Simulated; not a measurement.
# GaB5Si, PBE with spin-orbit coupling: a self-consistent calculation at fixed positions

Program: an electronic-structure code (development build), plane waves with its own PAW datasets. The cell is a crystal's, with a point defect. It was generated, and needn't be a real material.

## Input

Lengths are in Å, energies in eV and positions fractional. Keys for the starting density, mixing and convergence are left out.

```yaml
crystal:
  lattice:
    - [4.051036, 0.02242, 0.088513]
    - [0.02242, 3.994925, 0.009075]
    - [0.088513, 0.009075, 4.1628]
  atoms:
    - { symbol: Ga, position: [0.49483, 0.467635, 0.48348] }
    - { symbol: B, position: [0.271374, 0.011461, 0.003323] }
    - { symbol: B, position: [0.976135, 0.293103, 0.027827] }
    - { symbol: B, position: [0.763462, 0.967046, 0.019962] }
    - { symbol: B, position: [0.022003, 0.712021, 0.021916] }
    - { symbol: B, position: [0.96739, 0.023589, 0.259632] }
    - { symbol: Si, position: [0.984847, 0.003179, 0.730994] }
kpoints:
  mp_grid: { grid: [5, 5, 4], shift: [0.0, 0.0, 0.5] }
magnetization:
  noncollinear: true
  spin_orbit: true
scf:
  occupations: { method: methfessel_paxton, width: 0.0592 }
hamiltonian:
  pseudopotentials: { kind: paw_fr }
  xc: pbe
basis:
  ecutwfc: 420
```

## Result

- Free energy: -5185.7669 eV per cell, -740.8238 eV per atom (its zero depends on the PAW datasets)
- Energy extrapolated to zero smearing: -5185.7669 eV per cell
- Valence electrons: 32
- k-points at the start of the run: 50
- Spin: spinor wavefunctions, with every site's spin moment under 0.01 μB

Electrons near each atom are the smooth valence density's integral over a sphere (radii in Å: Ga 1.40, B 1.15, Si 1.40). The spheres may overlap, only waves up to 11 Å⁻¹ are summed, and the values aren't ionic charges.

| Atom | Electrons |
|---|---|
| Ga 1 | 11.64 |
| B 2 | 4.03 |
| B 3 | 4.37 |
| B 4 | 4.87 |
| B 5 | 4.40 |
| B 6 | 4.63 |
| Si 7 | 6.14 |

Long-wave Fourier components of the smooth valence density, as its integral over the cell times exp(-iG·r), in electrons:

| h k l | d, Å | Re | Im |
|---|---|---|---|
| 0 0 1 | 4.160 | -2.34 | -1.99 |
| 1 0 0 | 4.048 | -2.33 | 0.36 |
| 0 1 0 | 3.995 | -2.98 | -2.12 |
| 1 0 1 | 2.966 | 12.0 | 0.45 |
| 0 1 1 | 2.887 | 10.3 | 2.46 |
| 0 1 -1 | 2.875 | 11.0 | 1.59 |
| 1 1 0 | 2.859 | 10.3 | 2.29 |
| 1 0 -1 | 2.841 | 11.0 | 0.27 |
| 1 -1 0 | 2.828 | 10.3 | -0.83 |
| 1 1 1 | 2.394 | -7.92 | -2.95 |
| 1 -1 1 | 2.369 | -7.88 | 0.17 |
| 1 1 -1 | 2.320 | -8.25 | -0.46 |
| 1 -1 -1 | 2.310 | -8.31 | 2.44 |
| 0 0 2 | 2.080 | 8.87 | 1.27 |

This state isn't known to be the ground state.
